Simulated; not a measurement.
# YRu2Si2, a composed functional: a self-consistent calculation at fixed positions

Program: an electronic-structure code (development build), plane waves with its own PAW datasets. The cell is a known structure type with other elements put in, then strained and with its atoms displaced. It was generated, and needn't be a real material.

## Input

Lengths are in Å, energies in eV and positions fractional. Keys for the starting density, mixing and convergence are left out.

```yaml
crystal:
  lattice:
    - [0.0035, 3.998735, -0.003947]
    - [4.001187, 0.0035, 0.000404]
    - [2.001881, 2.005647, -4.604454]
  atoms:
    - { symbol: "Y", position: [0.983548, 0.968386, 0.009799] }
    - { symbol: Ru, position: [0.743565, 0.260722, 0.499859] }
    - { symbol: Ru, position: [0.281703, 0.745147, 0.492686] }
    - { symbol: Si, position: [0.361644, 0.370343, 0.252096] }
    - { symbol: Si, position: [0.639539, 0.608414, 0.743762] }
kpoints:
  mp_grid: { grid: [3, 3, 3], shift: [0, 0, 0] }
magnetization:
  spin_polarized: false
scf:
  occupations: { method: fermi_dirac }
hamiltonian:
  pseudopotentials: { kind: paw }
  xc:
    exchange: pbe
    correlation: pbe
    exx: { coeff: 0.141, omega: 0.222 }
basis:
  ecutwfc: 420
```

## Result

The hybrid ran on the mesh above. Its free energy and density were then corrected to a 5×5×4 mesh, by adding the change that a PBE run showed between the two meshes.

- Free energy: -16885.3933 eV per cell, -3377.0787 eV per atom (its zero depends on the PAW datasets)
- Valence electrons: 51
- k-points at the start of the run: 14
- Spin: not polarised

Electrons near each atom are the smooth valence density's integral over a sphere (radii in Å: Y 1.40, Ru 1.40, Si 1.40). The spheres may overlap, only waves up to 11 Å⁻¹ are summed, and the values aren't ionic charges.

| Atom | Electrons |
|---|---|
| Y 1 | 9.00 |
| Ru 2 | 15.85 |
| Ru 3 | 15.83 |
| Si 4 | 4.45 |
| Si 5 | 4.46 |

Long-wave Fourier components of the smooth valence density, as its integral over the cell times exp(-iG·r), in electrons:

| h k l | d, Å | Re | Im |
|---|---|---|---|
| 0 0 1 | 4.603 | -18.1 | -1.09 |
| 1 0 1 | 3.670 | 6.06 | 0.13 |
| 0 1 0 | 3.670 | 2.67 | 1.14 |
| 0 1 1 | 3.669 | 5.76 | 0.72 |
| 1 0 0 | 3.665 | 1.48 | 0.91 |
| 1 1 1 | 2.831 | -11.7 | 2.73 |
| 1 -1 0 | 2.826 | -11.3 | 0.51 |
| 1 0 2 | 2.437 | 3.53 | -0.02 |
| 0 1 -1 | 2.435 | 4.97 | 1.04 |
| 0 1 2 | 2.435 | 3.29 | 0.34 |
| 1 0 -1 | 2.432 | 6.88 | 0.40 |
| 1 1 2 | 2.413 | 19.0 | -0.10 |
| 1 1 0 | 2.410 | 18.8 | -0.37 |
| 1 -1 1 | 2.410 | 19.0 | -1.17 |

This state isn't known to be the ground state.
